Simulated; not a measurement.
# O2Ca2Os2, r2SCAN: a self-consistent calculation at fixed positions

Program: an electronic-structure code (development build), plane waves with its own PAW datasets. The cell is a known structure type with other elements put in, at an estimated volume. It was generated, and needn't be a real material.

## Input

Lengths are in Å, energies in eV and positions fractional. Keys for the starting density, mixing and convergence are left out.

```yaml
crystal:
  lattice:
    - [3.958556, 0.0, 0.0]
    - [0.0, 3.958556, 0.0]
    - [0.0, 0.0, 6.803476]
  atoms:
    - { symbol: O, position: [0.0, 0.0, 0.0] }
    - { symbol: O, position: [0.5, 0.5, 0.0] }
    - { symbol: Ca, position: [0.5, 0.0, 0.6616] }
    - { symbol: Ca, position: [0.0, 0.5, 0.3384] }
    - { symbol: Os, position: [0.5, 0.0, 0.2197] }
    - { symbol: Os, position: [0.0, 0.5, 0.7803] }
kpoints:
  mp_grid: { grid: [5, 5, 3], shift: [0.0, 0.0, 0.0] }
magnetization:
  spin_polarized: false
scf:
  occupations: { method: fermi_dirac }
  lower_state_search: "off"
hamiltonian:
  pseudopotentials: { kind: paw }
  xc: r2scan
basis:
  ecutwfc: 500
```

## Result

- Free energy: -27566.3547 eV per cell, -4594.3924 eV per atom (its zero depends on the PAW datasets)
- Energy extrapolated to zero smearing: -27566.2119 eV per cell
- Valence electrons: 64
- k-points at the start of the run: 12
- Spin: not polarised

Electrons near each atom are the smooth valence density's integral over a sphere (radii in Å: O 0.95, Ca 1.40, Os 1.40). The spheres may overlap, only waves up to 11 Å⁻¹ are summed, and the values aren't ionic charges.

| Atom | Electrons |
|---|---|
| O 1 | 5.41 |
| O 2 | 5.41 |
| Ca 3 | 8.61 |
| Ca 4 | 8.61 |
| Os 5 | 14.44 |
| Os 6 | 14.44 |

Long-wave Fourier components of the smooth valence density, as its integral over the cell times exp(-iG·r), in electrons:

| h k l | d, Å | Re | Im |
|---|---|---|---|
| 0 0 1 | 6.803 | 7.51 | 0.00 |
| 0 1 1 | 3.421 | 0.00 | -9.54 |
| 0 1 -1 | 3.421 | 0.00 | 9.54 |
| 1 0 1 | 3.421 | 0.00 | 9.54 |
| 1 0 -1 | 3.421 | 0.00 | -9.54 |
| 0 0 2 | 3.402 | -14.9 | 0.00 |
| 1 1 0 | 2.799 | -19.0 | 0.00 |
| 1 -1 0 | 2.799 | -19.0 | 0.00 |
| 1 1 1 | 2.589 | 10.2 | 0.00 |
| 1 1 -1 | 2.589 | 10.2 | 0.00 |
| 1 -1 1 | 2.589 | 10.2 | 0.00 |
| 1 -1 -1 | 2.589 | 10.2 | 0.00 |
| 0 1 2 | 2.580 | 0.00 | -14.3 |
| 0 1 -2 | 2.580 | 0.00 | 14.3 |

This state isn't known to be the ground state.
